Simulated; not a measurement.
# Cu4Cl4O2, r2SCAN +U: a self-consistent calculation at fixed positions

Program: an electronic-structure code (development build), plane waves with its own PAW datasets. The cell is a slab in vacuum. It was generated, and needn't be a real material.

## Input

Lengths are in Å, energies in eV and positions fractional. Keys for the starting density, mixing and convergence are left out.

```yaml
crystal:
  lattice:
    - [5.977413, 0.0, 0.0]
    - [1.479412, -5.744253, 0.0]
    - [0.0, 0.0, 21.25061017]
  atoms:
    - { symbol: Cu, position: [0.15392, 0.847416, 0.54513821] }
    - { symbol: Cu, position: [0.149641, 0.352722, 0.5431897] }
    - { symbol: Cu, position: [0.898454, 0.601845, 0.43129451] }
    - { symbol: Cu, position: [0.405499, 0.59924, 0.43363707] }
    - { symbol: Cl, position: [0.150752, 0.097784, 0.466477] }
    - { symbol: Cl, position: [0.651703, 0.602022, 0.51339279] }
    - { symbol: Cl, position: [0.647774, 0.101862, 0.39998852] }
    - { symbol: Cl, position: [0.651843, 0.094878, 0.57749086] }
    - { symbol: O, position: [0.155946, 0.098915, 0.60001149] }
    - { symbol: O, position: [0.15662, 0.594442, 0.48862595] }
kpoints:
  mp_grid: { grid: [3, 3, 1], shift: [0.0, 0.5, 0.0] }
magnetization:
  spin_polarized: true
scf:
  occupations: { method: fermi_dirac }
hamiltonian:
  pseudopotentials: { kind: paw }
  xc: r2scan
  hubbard: { projectors: atomic, sites: [{ species: Cu, l: d, u_eff: 6.31 }] }
efield:
  axis: 3
  dipole_correction: true
basis:
  ecutwfc: 500
```

## Result

- Free energy: -31988.0788 eV per cell, -3198.8079 eV per atom (its zero depends on the PAW datasets)
- Energy extrapolated to zero smearing: -31987.9883 eV per cell
- Valence electrons: 116
- k-points at the start of the run: 5
- Spin: collinear
- Total spin moment of the cell: about 3.9 μB

Electrons near each atom are the smooth valence density's integral over a sphere (radii in Å: Cu 1.40, Cl 1.28, O 0.95). The spheres may overlap, only waves up to 11 Å⁻¹ are summed, and the values aren't ionic charges. The spin moments are the program's own, from other spheres that don't overlap.

| Atom | Electrons | Spin moment, μB |
|---|---|---|
| Cu 1 | 18.75 | 0.45 |
| Cu 2 | 18.84 | 0.46 |
| Cu 3 | 18.32 | 0.11 |
| Cu 4 | 18.45 | 0.14 |
| Cl 5 | 6.24 | 0.26 |
| Cl 6 | 6.21 | 0.17 |
| Cl 7 | 6.06 | 0.23 |
| Cl 8 | 6.00 | 0.52 |
| O 9 | 5.39 | 0.96 |
| O 10 | 5.71 | 0.31 |

Long-wave Fourier components of the smooth valence density, as the integral over the cell of the density times exp(-iG·r), in electrons:

| h k l | d, Å | Re | Im |
|---|---|---|---|
| 0 0 1 | 21.251 | -107 | -3.78 |
| 0 0 2 | 10.625 | 81.8 | 5.96 |
| 0 0 3 | 7.083 | -48.2 | -5.54 |
| 1 0 0 | 5.788 | 18.8 | -27.2 |
| 0 1 0 | 5.744 | -18.7 | 13.8 |
| 1 0 1 | 5.585 | -8.70 | 33.2 |
| 1 0 -1 | 5.585 | -28.0 | 20.1 |
| 0 1 1 | 5.545 | 27.4 | -1.23 |
| 0 1 -1 | 5.545 | 9.96 | -26.2 |
| 0 0 4 | 5.313 | 14.4 | 2.36 |
| 1 0 2 | 5.083 | 0.15 | -36.4 |
| 1 0 -2 | 5.083 | 33.7 | -13.4 |
| 0 1 2 | 5.053 | -33.6 | -9.27 |
| 0 1 -2 | 5.053 | -2.54 | 35.3 |

This state isn't known to be the ground state.
